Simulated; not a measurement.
# CO, LC-ωPBE: a self-consistent calculation at fixed positions

Program: an electronic-structure code (development build), plane waves with its own PAW datasets. The system is an isolated atom, molecule or cluster in a periodic box.

## Input

Lengths are in Å, energies in eV and positions fractional. Keys for the starting density, mixing and convergence are left out.

```yaml
crystal:
  lattice:
    - [8.74546, 0.0, 0.0]
    - [0.0, 8.636826, 0.0]
    - [0.0, 0.0, 8.898268]
  atoms:
    - { symbol: C, position: [0.53674689, 0.452457351, 0.464878151], spin: 2.0 }
    - { symbol: O, position: [0.46325311, 0.547542649, 0.535121849] }
kpoints:
  mp_grid: { grid: [1, 1, 1], shift: [0, 0, 0] }
magnetization:
  spin_polarized: true
scf:
  occupations: { method: fermi_dirac }
hamiltonian:
  pseudopotentials: { kind: paw }
  xc: lc_wpbe
basis:
  ecutwfc: 420
```

## Result

- Free energy: -817.4263 eV per cell, -408.7131 eV per atom (its zero depends on the PAW datasets)
- Energy extrapolated to zero smearing: -817.4263 eV per cell
- Valence electrons: 10
- k-points at the start of the run: 1
- Spin: collinear, with every site's spin moment under 0.01 μB

Electrons near each atom are the smooth valence density's integral over a sphere (radii in Å: C 1.06, O 0.95). The spheres may overlap, only waves up to 11 Å⁻¹ are summed, and the values aren't ionic charges.

| Atom | Electrons |
|---|---|
| C 1 | 4.26 |
| O 2 | 5.85 |

Long-wave Fourier components of the smooth valence density, as its integral over the cell times exp(-iG·r), in electrons:

| h k l | d, Å | Re | Im |
|---|---|---|---|
| 0 0 1 | 8.898 | -9.23 | 0.46 |
| 1 0 0 | 8.745 | -9.20 | -0.48 |
| 0 1 0 | 8.637 | -9.00 | 0.62 |
| 1 0 1 | 6.237 | 8.99 | 0.02 |
| 1 0 -1 | 6.237 | 8.01 | 0.94 |
| 0 1 1 | 6.197 | 7.69 | -1.08 |
| 0 1 -1 | 6.197 | 8.95 | -0.16 |
| 1 1 0 | 6.145 | 8.95 | -0.14 |
| 1 -1 0 | 6.145 | 7.63 | 1.10 |
| 1 1 1 | 5.057 | -8.14 | 0.60 |
| 1 1 -1 | 5.057 | -8.42 | -0.32 |
| 1 -1 1 | 5.057 | -8.09 | -0.65 |
| 1 -1 -1 | 5.057 | -6.05 | -1.54 |
| 0 0 2 | 4.449 | 7.31 | -0.91 |

This state isn't known to be the ground state.
